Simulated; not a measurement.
# SiLiAl, PBE: a self-consistent calculation at fixed positions

Program: an electronic-structure code (development build), plane waves with its own PAW datasets. The cell is a known structure type with other elements put in, at an estimated volume. It was generated, and needn't be a real material.

## Input

Lengths are in Å, energies in eV and positions fractional. Keys for the starting density, mixing and convergence are left out.

```yaml
crystal:
  lattice:
    - [0.0, 2.957853, 2.957853]
    - [2.957853, 0.0, 2.957853]
    - [2.957853, 2.957853, 0.0]
  atoms:
    - { symbol: Si, position: [0.5, 0.5, 0.5] }
    - { symbol: Li, position: [0.75, 0.75, 0.75] }
    - { symbol: Al, position: [0.25, 0.25, 0.25] }
kpoints:
  mp_grid: { grid: [5, 5, 5], shift: [0.0, 0.0, 0.0] }
magnetization:
  spin_polarized: false
scf:
  occupations: { method: fermi_dirac }
  lower_state_search: "off"
hamiltonian:
  pseudopotentials: { kind: paw }
  xc: pbe
basis:
  ecutwfc: 420
```

## Result

- Free energy: -1378.6168 eV per cell, -459.5389 eV per atom (its zero depends on the PAW datasets)
- Energy extrapolated to zero smearing: -1378.6134 eV per cell
- Valence electrons: 10
- k-points at the start of the run: 10
- Spin: not polarised

Electrons near each atom are the smooth valence density's integral over a sphere (radii in Å: Si 1.40, Li 1.40, Al 1.40). The spheres may overlap, only waves up to 11 Å⁻¹ are summed, and the values aren't ionic charges.

| Atom | Electrons |
|---|---|
| Si 1 | 3.47 |
| Li 2 | 2.93 |
| Al 3 | 2.09 |

Long-wave Fourier components of the smooth valence density, as its integral over the cell times exp(-iG·r), in electrons:

| h k l | d, Å | Re | Im |
|---|---|---|---|
| 0 0 1 | 3.415 | -1.57 | 1.20 |
| 0 1 0 | 3.415 | -1.57 | 1.20 |
| 1 0 0 | 3.415 | -1.57 | 1.20 |
| 1 1 1 | 3.415 | -1.57 | -1.20 |
| 0 1 1 | 2.958 | -1.22 | 0.00 |
| 1 0 1 | 2.958 | -1.22 | 0.00 |
| 1 1 0 | 2.958 | -1.22 | 0.00 |
| 0 1 -1 | 2.091 | 1.49 | 0.00 |
| 1 0 -1 | 2.091 | 1.49 | 0.00 |
| 1 1 2 | 2.091 | 1.49 | 0.00 |
| 1 2 1 | 2.091 | 1.49 | 0.00 |
| 1 -1 0 | 2.091 | 1.49 | 0.00 |
| 2 1 1 | 2.091 | 1.49 | 0.00 |
| 0 1 2 | 1.784 | 0.20 | -1.58 |

This state isn't known to be the ground state.
